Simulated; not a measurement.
# ReN2F6, r2SCAN: a self-consistent calculation at fixed positions

Program: an electronic-structure code (development build), plane waves with its own PAW datasets. The cell is strained, with displaced atoms. It was generated, and needn't be a real material.

## Input

Lengths are in Å, energies in eV and positions fractional. Keys for the starting density, mixing and convergence are left out.

```yaml
crystal:
  lattice:
    - [2.98191, 5.164683, 0.00285]
    - [-2.980669, 5.163967, 0.001294]
    - [0.001211, 0.001862, 4.640945]
  atoms:
    - { symbol: Re, position: [0.988865, 0.032217, 0.005571] }
    - { symbol: "N", position: [0.67864, 0.667949, 0.728857] }
    - { symbol: "N", position: [0.317939, 0.315468, 0.294996] }
    - { symbol: F, position: [0.31355, 0.864841, 0.204796] }
    - { symbol: F, position: [0.835221, 0.319001, 0.261413] }
    - { symbol: F, position: [0.86858, 0.847332, 0.225845] }
    - { symbol: F, position: [0.154494, 0.1099, 0.770311] }
    - { symbol: F, position: [0.146913, 0.70186, 0.784332] }
    - { symbol: F, position: [0.679077, 0.146496, 0.775021] }
kpoints:
  mp_grid: { grid: [4, 4, 4], shift: [0.0, 0.0, 0.5] }
magnetization:
  spin_polarized: false
scf:
  occupations: { method: gaussian, width: 0.0234 }
  lower_state_search: "off"
hamiltonian:
  pseudopotentials: { kind: paw }
  xc: r2scan
basis:
  ecutwfc: 500
```

## Result

- Free energy: -16489.5078 eV per cell, -1832.1675 eV per atom (its zero depends on the PAW datasets)
- Energy extrapolated to zero smearing: -16489.5032 eV per cell
- Valence electrons: 67
- k-points at the start of the run: 32
- Spin: not polarised

Electrons near each atom are the smooth valence density's integral over a sphere (radii in Å: Re 1.40, N 1.02, F 0.96). The spheres may overlap, only waves up to 11 Å⁻¹ are summed, and the values aren't ionic charges.

| Atom | Electrons |
|---|---|
| Re 1 | 14.76 |
| N 2 | 3.98 |
| N 3 | 3.98 |
| F 4 | 6.68 |
| F 5 | 6.68 |
| F 6 | 6.69 |
| F 7 | 6.85 |
| F 8 | 6.66 |
| F 9 | 6.66 |

Long-wave Fourier components of the smooth valence density, as its integral over the cell times exp(-iG·r), in electrons:

| h k l | d, Å | Re | Im |
|---|---|---|---|
| 1 0 0 | 5.164 | 17.6 | 0.46 |
| 1 1 0 | 5.164 | 17.3 | -1.95 |
| 0 1 0 | 5.163 | 19.5 | -1.17 |
| 0 0 1 | 4.641 | 14.5 | -0.19 |
| 1 0 1 | 3.453 | 12.0 | -1.81 |
| 1 1 1 | 3.453 | 8.13 | 0.21 |
| 0 1 -1 | 3.452 | 11.6 | 0.07 |
| 0 1 1 | 3.451 | 12.0 | 1.96 |
| 1 1 -1 | 3.450 | 14.1 | -1.60 |
| 1 0 -1 | 3.450 | 8.07 | 0.01 |
| 2 1 0 | 2.982 | 4.44 | 0.44 |
| 1 -1 0 | 2.981 | 3.24 | -2.27 |
| 1 2 0 | 2.981 | 4.69 | -3.30 |
| 2 0 0 | 2.582 | -9.20 | 0.46 |

This state isn't known to be the ground state.
